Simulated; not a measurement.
# Ge4Yb2Pd2, r2SCAN: a self-consistent calculation at fixed positions

Program: an electronic-structure code (development build), plane waves with its own PAW datasets. The cell is a known structure type with other elements put in, then strained and with its atoms displaced. It was generated, and needn't be a real material.

## Input

Lengths are in Å, energies in eV and positions fractional. Keys for the starting density, mixing and convergence are left out.

```yaml
crystal:
  lattice:
    - [4.08353, 0.095464, -0.083877]
    - [1.922154, -5.137613, -0.032994]
    - [0.139997, 0.011915, -7.008832]
  atoms:
    - { symbol: Ge, position: [0.118541, 0.747635, 0.958293] }
    - { symbol: Ge, position: [0.934652, 0.275097, 0.459603] }
    - { symbol: Ge, position: [0.832377, 0.275979, 0.060036] }
    - { symbol: Ge, position: [0.157577, 0.782984, 0.573506] }
    - { symbol: Yb, position: [0.490643, 0.108348, 0.759059] }
    - { symbol: Yb, position: [0.513328, 0.841909, 0.25862] }
    - { symbol: Pd, position: [0.747083, 0.586238, 0.722948] }
    - { symbol: Pd, position: [0.236155, 0.405763, 0.246112] }
kpoints:
  mp_grid: { grid: [5, 4, 3], shift: [0.0, 0.5, 0.5] }
magnetization:
  spin_polarized: false
scf:
  occupations: { method: fermi_dirac }
  lower_state_search: standard
hamiltonian:
  pseudopotentials: { kind: paw }
  xc: r2scan
basis:
  ecutwfc: 500
```

## Result

- Free energy: -58798.5019 eV per cell, -7349.8127 eV per atom (its zero depends on the PAW datasets)
- Energy extrapolated to zero smearing: -58798.3873 eV per cell
- Valence electrons: 140
- k-points at the start of the run: 30
- Spin: not polarised

Electrons near each atom are the smooth valence density's integral over a sphere (radii in Å: Ge 1.40, Yb 1.40, Pd 1.40). The spheres may overlap, only waves up to 11 Å⁻¹ are summed, and the values aren't ionic charges.

| Atom | Electrons |
|---|---|
| Ge 1 | 13.01 |
| Ge 2 | 13.37 |
| Ge 3 | 13.02 |
| Ge 4 | 13.18 |
| Yb 5 | 22.16 |
| Yb 6 | 22.16 |
| Pd 7 | 17.57 |
| Pd 8 | 17.74 |

Long-wave Fourier components of the smooth valence density, as its integral over the cell times exp(-iG·r), in electrons:

| h k l | d, Å | Re | Im |
|---|---|---|---|
| 0 0 1 | 7.005 | -1.93 | 0.88 |
| 0 1 0 | 5.181 | -0.25 | 3.73 |
| 0 1 -1 | 4.169 | 1.61 | -7.93 |
| 0 1 1 | 4.161 | -1.93 | 4.81 |
| 1 0 0 | 3.856 | -6.74 | -2.20 |
| 1 1 0 | 3.736 | -13.1 | -10.3 |
| 0 0 2 | 3.502 | -28.4 | -6.22 |
| 1 0 1 | 3.435 | -15.2 | 1.63 |
| 1 1 1 | 3.347 | -8.15 | 11.8 |
| 1 0 -1 | 3.324 | 10.6 | 3.85 |
| 1 1 -1 | 3.248 | 15.2 | 10.2 |
| 0 1 -2 | 2.904 | -6.13 | -8.49 |
| 0 1 2 | 2.899 | -1.83 | 1.10 |
| 1 -1 0 | 2.698 | -34.0 | 1.24 |

This state isn't known to be the ground state.
